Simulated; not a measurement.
# Ba4Mg8, r2SCAN: a self-consistent calculation at fixed positions

Program: an electronic-structure code (development build), plane waves with its own PAW datasets. The cell is a slab in vacuum. It was generated, and needn't be a real material.

## Input

Lengths are in Å, energies in eV and positions fractional. Keys for the starting density, mixing and convergence are left out.

```yaml
crystal:
  lattice:
    - [6.899474, 0.0, 0.0]
    - [-3.354359, 5.763862, 0.0]
    - [0.0, 0.0, 26.47439652]
  atoms:
    - { symbol: Ba, position: [0.580451, 0.307044, 0.45571856] }
    - { symbol: Ba, position: [0.294091, 0.73417, 0.67893508] }
    - { symbol: Ba, position: [0.680439, 0.362385, 0.61580639] }
    - { symbol: Ba, position: [0.281525, 0.63677, 0.41075958] }
    - { symbol: Mg, position: [0.131352, 0.325117, 0.52651057] }
    - { symbol: Mg, position: [0.831018, 0.154335, 0.35003591] }
    - { symbol: Mg, position: [0.62137, 0.838023, 0.54648533] }
    - { symbol: Mg, position: [0.827654, 0.69948, 0.32106492] }
    - { symbol: Mg, position: [0.161711, 0.769004, 0.54095772] }
    - { symbol: Mg, position: [0.352911, 0.180409, 0.32770897] }
    - { symbol: Mg, position: [0.992431, 0.998476, 0.43271068] }
    - { symbol: Mg, position: [0.010067, 0.041896, 0.63441331] }
kpoints:
  mp_grid: { grid: [3, 3, 1], shift: [0.5, 0.0, 0.0] }
magnetization:
  spin_polarized: false
scf:
  occupations: { method: fermi_dirac, width: 0.0133 }
  lower_state_search: "off"
hamiltonian:
  pseudopotentials: { kind: paw }
  xc: r2scan
efield:
  axis: 3
  dipole_correction: true
  amplitude: -0.005
basis:
  ecutwfc: 500
```

## Result

- Free energy: -39265.8988 eV per cell, -3272.1582 eV per atom (its zero depends on the PAW datasets)
- Energy extrapolated to zero smearing: -39265.8945 eV per cell
- Valence electrons: 120
- k-points at the start of the run: 5
- Spin: not polarised

Electrons near each atom are the smooth valence density's integral over a sphere (radii in Å: Ba 1.40, Mg 1.40). The spheres may overlap, only waves up to 11 Å⁻¹ are summed, and the values aren't ionic charges.

| Atom | Electrons |
|---|---|
| Ba 1 | 7.35 |
| Ba 2 | 7.31 |
| Ba 3 | 7.34 |
| Ba 4 | 7.35 |
| Mg 5 | 8.80 |
| Mg 6 | 8.78 |
| Mg 7 | 8.74 |
| Mg 8 | 8.68 |
| Mg 9 | 8.79 |
| Mg 10 | 8.68 |
| Mg 11 | 8.80 |
| Mg 12 | 8.73 |

Long-wave Fourier components of the smooth valence density, as its integral over the cell times exp(-iG·r), in electrons:

| h k l | d, Å | Re | Im |
|---|---|---|---|
| 0 0 1 | 26.474 | -88.7 | -7.92 |
| 0 0 2 | 13.237 | 23.9 | 5.88 |
| 0 0 3 | 8.825 | 19.8 | 5.32 |
| 0 0 4 | 6.619 | -17.9 | -14.6 |
| 1 0 0 | 5.963 | 12.7 | -3.54 |
| 1 -1 0 | 5.877 | 7.06 | 2.14 |
| 1 0 1 | 5.817 | -2.04 | 3.65 |
| 1 0 -1 | 5.817 | -17.8 | 4.42 |
| 0 1 0 | 5.764 | 12.8 | -0.46 |
| 1 -1 1 | 5.737 | -11.3 | -14.1 |
| 1 -1 -1 | 5.737 | 2.25 | 3.58 |
| 0 1 1 | 5.632 | -17.1 | -0.84 |
| 0 1 -1 | 5.632 | -0.58 | 2.30 |
| 1 0 2 | 5.437 | -2.25 | -5.91 |

This state isn't known to be the ground state.
